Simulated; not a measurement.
# SrP4, a composed functional: a self-consistent calculation at fixed positions

Program: an electronic-structure code (development build), plane waves with its own PAW datasets. The cell is a known structure type with other elements put in, at an estimated volume. It was generated, and needn't be a real material.

## Input

Lengths are in Å, energies in eV and positions fractional. Keys for the starting density, mixing and convergence are left out.

```yaml
crystal:
  lattice:
    - [0.0, 4.423235, 0.0]
    - [4.423235, 0.0, 0.0]
    - [2.211618, 2.211618, -5.354705]
  atoms:
    - { symbol: Sr, position: [0.0, 0.0, 0.0] }
    - { symbol: P, position: [0.38, 0.38, 0.24] }
    - { symbol: P, position: [0.62, 0.62, 0.76] }
    - { symbol: P, position: [0.75, 0.25, 0.5] }
    - { symbol: P, position: [0.25, 0.75, 0.5] }
kpoints:
  mp_grid: { grid: [3, 3, 2], shift: [0, 0, 0] }
magnetization:
  spin_polarized: false
scf:
  occupations: { method: fermi_dirac }
hamiltonian:
  pseudopotentials: { kind: paw }
  xc: { exchange: pbe, correlation: pbe, exx: { coeff: 0.106 } }
basis:
  ecutwfc: 420
```

## Result

The hybrid ran on the mesh above. Its free energy and density were then corrected to a 5×5×4 mesh, by adding the change that a PBE run showed between the two meshes.

- Free energy: -6568.0205 eV per cell, -1313.6041 eV per atom (its zero depends on the PAW datasets)
- Valence electrons: 30
- k-points at the start of the run: 8
- Spin: not polarised

Electrons near each atom are the smooth valence density's integral over a sphere (radii in Å: Sr 1.40, P 1.39). The spheres may overlap, only waves up to 11 Å⁻¹ are summed, and the values aren't ionic charges.

| Atom | Electrons |
|---|---|
| Sr 1 | 8.00 |
| P 2 | 4.32 |
| P 3 | 4.32 |
| P 4 | 4.25 |
| P 5 | 4.25 |

Long-wave Fourier components of the smooth valence density, as its integral over the cell times exp(-iG·r), in electrons:

| h k l | d, Å | Re | Im |
|---|---|---|---|
| 0 0 1 | 5.355 | 0.63 | 0.00 |
| 0 1 0 | 4.088 | 2.03 | 0.00 |
| 0 1 1 | 4.088 | 2.04 | 0.00 |
| 1 0 0 | 4.088 | 2.03 | 0.00 |
| 1 0 1 | 4.088 | 2.04 | 0.00 |
| 1 -1 0 | 3.128 | 4.78 | 0.00 |
| 1 1 1 | 3.128 | 4.79 | 0.00 |
| 0 1 2 | 2.778 | 5.92 | 0.00 |
| 0 1 -1 | 2.778 | 5.92 | 0.00 |
| 1 0 2 | 2.778 | 5.92 | 0.00 |
| 1 0 -1 | 2.778 | 5.92 | 0.00 |
| 1 1 0 | 2.701 | 6.80 | 0.00 |
| 1 1 2 | 2.701 | 6.81 | 0.00 |
| 1 -1 -1 | 2.701 | 6.81 | 0.00 |

This state isn't known to be the ground state.
